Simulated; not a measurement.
# Sb2Ag2Li4, r2SCAN: a self-consistent calculation at fixed positions

Program: an electronic-structure code (development build), plane waves with its own PAW datasets. The cell is a known structure type with other elements put in, at an estimated volume. It was generated, and needn't be a real material.

## Input

Lengths are in Å, energies in eV and positions fractional. Keys for the starting density, mixing and convergence are left out.

```yaml
crystal:
  lattice:
    - [4.324974, 3.432129, 0.0]
    - [4.324974, -3.432129, 0.0]
    - [0.0, 0.0, -5.185054]
  atoms:
    - { symbol: Sb, position: [0.2302, 0.7698, 0.75] }
    - { symbol: Sb, position: [0.7698, 0.2302, 0.25] }
    - { symbol: Ag, position: [0.496, 0.496, 0.0] }
    - { symbol: Ag, position: [0.504, 0.504, 0.5] }
    - { symbol: Li, position: [0.678, 0.976, 0.737] }
    - { symbol: Li, position: [0.322, 0.024, 0.237] }
    - { symbol: Li, position: [0.976, 0.678, 0.263] }
    - { symbol: Li, position: [0.024, 0.322, 0.763] }
kpoints:
  mp_grid: { grid: [4, 4, 4], shift: [0.5, 0.5, 0.0] }
magnetization:
  spin_polarized: false
scf:
  occupations: { method: fermi_dirac, width: 0.0233 }
  lower_state_search: "off"
hamiltonian:
  pseudopotentials: { kind: paw }
  xc: r2scan
basis:
  ecutwfc: 500
```

## Result

- Free energy: -29026.0318 eV per cell, -3628.2540 eV per atom (its zero depends on the PAW datasets)
- Energy extrapolated to zero smearing: -29026.0318 eV per cell
- Valence electrons: 80
- k-points at the start of the run: 18
- Spin: not polarised

Electrons near each atom are the smooth valence density's integral over a sphere (radii in Å: Sb 1.40, Ag 1.40, Li 1.40). The spheres may overlap, only waves up to 11 Å⁻¹ are summed, and the values aren't ionic charges.

| Atom | Electrons |
|---|---|
| Sb 1 | 13.72 |
| Sb 2 | 13.72 |
| Ag 3 | 18.79 |
| Ag 4 | 18.79 |
| Li 5 | 2.52 |
| Li 6 | 2.52 |
| Li 7 | 2.52 |
| Li 8 | 2.52 |

Long-wave Fourier components of the smooth valence density, as the integral over the cell of the density times exp(-iG·r), in electrons:

| h k l | d, Å | Re | Im |
|---|---|---|---|
| 0 1 0 | 5.377 | -27.3 | 0.00 |
| 1 0 0 | 5.377 | -27.3 | 0.00 |
| 1 1 0 | 4.325 | 48.7 | 0.00 |
| 0 1 1 | 3.732 | -17.8 | -1.09 |
| 0 1 -1 | 3.732 | 17.8 | -1.09 |
| 1 0 1 | 3.732 | 17.8 | -1.09 |
| 1 0 -1 | 3.732 | -17.8 | -1.09 |
| 1 -1 0 | 3.432 | 5.95 | 0.00 |
| 1 1 1 | 3.321 | 0.00 | 0.83 |
| 1 1 -1 | 3.321 | 0.00 | 0.83 |
| 1 -1 1 | 2.862 | -2.49 | 0.00 |
| 1 -1 -1 | 2.862 | 2.49 | 0.00 |
| 0 2 0 | 2.688 | 8.71 | 0.00 |
| 2 0 0 | 2.688 | 8.71 | 0.00 |

This state isn't known to be the ground state.
